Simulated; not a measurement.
# Sr2MoFeO6, PBE +U: a self-consistent calculation at fixed positions

Program: an electronic-structure code (development build), plane waves with its own PAW datasets. The cell is strained, with displaced atoms. It was generated, and needn't be a real material.

## Input

Lengths are in Å, energies in eV and positions fractional. Keys for the starting density, mixing and convergence are left out.

```yaml
crystal:
  lattice:
    - [0.021146, 5.594938, -0.042671]
    - [5.669493, 0.021146, 0.204288]
    - [2.700382, 2.838316, -3.892577]
  atoms:
    - { symbol: Sr, position: [0.803794, 0.280826, 0.448442] }
    - { symbol: Sr, position: [0.242497, 0.734174, 0.532184] }
    - { symbol: Mo, position: [0.477803, 0.488275, 0.997862] }
    - { symbol: Fe, position: [0.02785, 0.976486, 0.019052] }
    - { symbol: O, position: [0.238938, 0.253279, 0.507969] }
    - { symbol: O, position: [0.730553, 0.728069, 0.515482] }
    - { symbol: O, position: [0.232137, 0.258688, 0.010521] }
    - { symbol: O, position: [0.256868, 0.737565, 0.01136] }
    - { symbol: O, position: [0.742438, 0.756753, 0.998824] }
    - { symbol: O, position: [0.73846, 0.255295, 0.017928] }
kpoints:
  mp_grid: { grid: [4, 4, 5], shift: [0.0, 0.5, 0.5] }
magnetization:
  spin_polarized: true
scf:
  occupations: { method: gaussian, width: 0.011 }
hamiltonian:
  pseudopotentials: { kind: paw }
  xc: pbe
  hubbard:
    projectors: all-electron-ortho-atomic
    sites:
      - { species: Fe, l: d, u_eff: 6.18 }
      - { species: Mo, l: d, u_eff: 3.23 }
      - { species: O, l: p, u_eff: 4.74 }
basis:
  ecutwfc: 420
```

## Result

- Free energy: -19920.0077 eV per cell, -1992.0008 eV per atom (its zero depends on the PAW datasets)
- Energy extrapolated to zero smearing: -19920.0077 eV per cell
- Valence electrons: 86
- k-points at the start of the run: 40
- Spin: collinear
- Total spin moment of the cell: about 4.0 μB

Electrons near each atom are the smooth valence density's integral over a sphere (radii in Å: Sr 1.40, Mo 1.40, Fe 1.40, O 0.95). The spheres may overlap, only waves up to 11 Å⁻¹ are summed, and the values aren't ionic charges. The spin moments are the program's own, from other spheres that don't overlap.

| Atom | Electrons | Spin moment, μB |
|---|---|---|
| Sr 1 | 8.06 | 0.00 |
| Sr 2 | 8.01 | 0.00 |
| Mo 3 | 13.46 | -0.46 |
| Fe 4 | 15.74 | 3.95 |
| O 5 | 5.76 | 0.07 |
| O 6 | 5.83 | 0.06 |
| O 7 | 5.90 | 0.04 |
| O 8 | 5.90 | 0.09 |
| O 9 | 5.72 | 0.09 |
| O 10 | 5.74 | 0.06 |

Long-wave Fourier components of the smooth valence density, as the integral over the cell of the density times exp(-iG·r), in electrons:

| h k l | d, Å | Re | Im |
|---|---|---|---|
| 0 1 0 | 4.772 | -0.76 | 1.22 |
| 1 0 1 | 4.606 | 3.10 | -5.22 |
| 1 0 0 | 4.538 | 4.96 | -3.92 |
| 0 1 1 | 4.456 | 0.87 | -0.33 |
| 1 1 1 | 3.995 | 19.8 | 2.16 |
| 0 0 1 | 3.965 | 20.5 | -2.60 |
| 1 -1 0 | 3.962 | 19.6 | -0.32 |
| 1 -1 1 | 2.893 | 16.8 | -2.29 |
| 1 1 0 | 2.872 | 17.0 | -1.71 |
| 0 2 1 | 2.829 | 17.4 | 4.65 |
| 2 0 1 | 2.797 | 15.5 | -4.34 |
| 1 1 2 | 2.760 | 16.2 | -2.82 |
| 1 -1 -1 | 2.720 | 16.0 | -3.35 |
| 0 1 -1 | 2.465 | 7.10 | 2.01 |

This state isn't known to be the ground state.
